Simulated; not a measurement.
# C2Br2O4Pb2, PBE: a self-consistent calculation at fixed positions

Program: an electronic-structure code (development build), plane waves with its own PAW datasets. The cell is a known structure type with other elements put in, then strained and with its atoms displaced. It was generated, and needn't be a real material.

## Input

Lengths are in Å, energies in eV and positions fractional. Keys for the starting density, mixing and convergence are left out.

```yaml
crystal:
  lattice:
    - [3.061156, 3.017286, 0.070934]
    - [3.04651, -3.002466, 0.042073]
    - [0.704739, -0.043973, -9.764869]
  atoms:
    - { symbol: C, position: [0.631614, 0.339537, 0.495886] }
    - { symbol: C, position: [0.365925, 0.663183, 0.498609] }
    - { symbol: Br, position: [0.279769, 0.29294, 0.889034] }
    - { symbol: Br, position: [0.748419, 0.70506, 0.103304] }
    - { symbol: O, position: [0.802686, 0.302779, 0.614364] }
    - { symbol: O, position: [0.67099, 0.233073, 0.388346] }
    - { symbol: O, position: [0.209959, 0.64164, 0.378246] }
    - { symbol: O, position: [0.334668, 0.790012, 0.599522] }
    - { symbol: Pb, position: [0.748131, 0.768818, 0.781893] }
    - { symbol: Pb, position: [0.219601, 0.258337, 0.228365] }
kpoints:
  mp_grid: { grid: [4, 4, 2], shift: [0.5, 0.0, 0.5] }
magnetization:
  spin_polarized: false
scf:
  occupations: { method: fermi_dirac }
  lower_state_search: "off"
hamiltonian:
  pseudopotentials: { kind: paw }
  xc: pbe
basis:
  ecutwfc: 420
```

## Result

- Free energy: -32150.1789 eV per cell, -3215.0179 eV per atom (its zero depends on the PAW datasets)
- Energy extrapolated to zero smearing: -32150.1789 eV per cell
- Valence electrons: 74
- k-points at the start of the run: 16
- Spin: not polarised

Electrons near each atom are the smooth valence density's integral over a sphere (radii in Å: C 1.06, Br 1.40, O 0.95, Pb 1.40). The spheres may overlap, only waves up to 11 Å⁻¹ are summed, and the values aren't ionic charges.

| Atom | Electrons |
|---|---|
| C 1 | 5.32 |
| C 2 | 5.44 |
| Br 3 | 6.07 |
| Br 4 | 6.08 |
| O 5 | 5.74 |
| O 6 | 6.08 |
| O 7 | 5.80 |
| O 8 | 6.10 |
| Pb 9 | 11.74 |
| Pb 10 | 11.81 |

Long-wave Fourier components of the smooth valence density, as its integral over the cell times exp(-iG·r), in electrons:

| h k l | d, Å | Re | Im |
|---|---|---|---|
| 0 0 1 | 9.776 | -10.9 | -0.58 |
| 0 0 2 | 4.888 | -7.98 | 1.78 |
| 1 0 0 | 4.296 | -5.04 | 0.24 |
| 0 1 0 | 4.273 | -8.00 | -1.11 |
| 0 1 1 | 3.980 | -10.0 | 4.42 |
| 1 0 1 | 3.979 | -9.17 | -1.15 |
| 1 0 -1 | 3.889 | 18.8 | 2.84 |
| 0 1 -1 | 3.853 | 16.5 | -1.74 |
| 0 1 2 | 3.290 | -1.52 | -0.73 |
| 1 0 2 | 3.278 | -3.33 | -1.10 |
| 0 0 3 | 3.259 | -5.60 | 1.15 |
| 1 0 -2 | 3.178 | -7.22 | 1.72 |
| 0 1 -2 | 3.149 | -4.68 | 2.50 |
| 1 1 0 | 3.050 | -3.09 | 0.43 |

This state isn't known to be the ground state.
